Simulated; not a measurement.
# Se2CeRb, PBE: a self-consistent calculation at fixed positions

Program: an electronic-structure code (development build), plane waves with its own PAW datasets. The cell is strained, with displaced atoms. It was generated, and needn't be a real material.

## Input

Lengths are in Å, energies in eV and positions fractional. Keys for the starting density, mixing and convergence are left out.

```yaml
crystal:
  lattice:
    - [2.182034, 3.848805, 0.00814]
    - [-2.228608, 3.875694, -0.004869]
    - [-2.189703, 1.304252, 7.931113]
  atoms:
    - { symbol: Se, position: [0.202662, 0.538681, 0.716975] }
    - { symbol: Se, position: [0.793665, 0.473793, 0.289332] }
    - { symbol: Ce, position: [0.508504, 0.987475, 0.50201] }
    - { symbol: Rb, position: [0.048185, 0.9615, 0.991584] }
kpoints:
  mp_grid: { grid: [5, 5, 3], shift: [0.5, 0.0, 0.0] }
magnetization:
  spin_polarized: false
scf:
  occupations: { method: fermi_dirac }
  lower_state_search: "off"
hamiltonian:
  pseudopotentials: { kind: paw }
  xc: pbe
basis:
  ecutwfc: 420
```

## Result

- Free energy: -20787.6406 eV per cell, -5196.9101 eV per atom (its zero depends on the PAW datasets)
- Energy extrapolated to zero smearing: -20787.4740 eV per cell
- Valence electrons: 53
- k-points at the start of the run: 38
- Spin: not polarised

Electrons near each atom are the smooth valence density's integral over a sphere (radii in Å: Se 1.40, Ce 1.40, Rb 1.40). The spheres may overlap, only waves up to 11 Å⁻¹ are summed, and the values aren't ionic charges.

| Atom | Electrons |
|---|---|
| Se 1 | 15.07 |
| Se 2 | 15.05 |
| Ce 3 | 9.24 |
| Rb 4 | 7.48 |

Long-wave Fourier components of the smooth valence density, as its integral over the cell times exp(-iG·r), in electrons:

| h k l | d, Å | Re | Im |
|---|---|---|---|
| 0 0 1 | 7.937 | -9.19 | 0.67 |
| 0 0 2 | 3.969 | -10.8 | 1.33 |
| 1 1 0 | 3.812 | -2.99 | -0.43 |
| 0 1 1 | 3.798 | -0.53 | 1.10 |
| 1 0 0 | 3.765 | 5.96 | -1.18 |
| 1 1 1 | 3.675 | -12.1 | 1.15 |
| 0 1 0 | 3.668 | -13.0 | 2.68 |
| 1 0 -1 | 3.623 | -13.6 | -2.81 |
| 1 1 -1 | 3.239 | 32.5 | -0.50 |
| 0 1 2 | 3.226 | 31.6 | 0.06 |
| 1 0 1 | 3.217 | 29.4 | -1.63 |
| 1 1 2 | 3.001 | 10.7 | -0.58 |
| 0 1 -1 | 3.001 | 8.67 | 0.18 |
| 1 0 -2 | 2.967 | 2.92 | -1.31 |

This state isn't known to be the ground state.
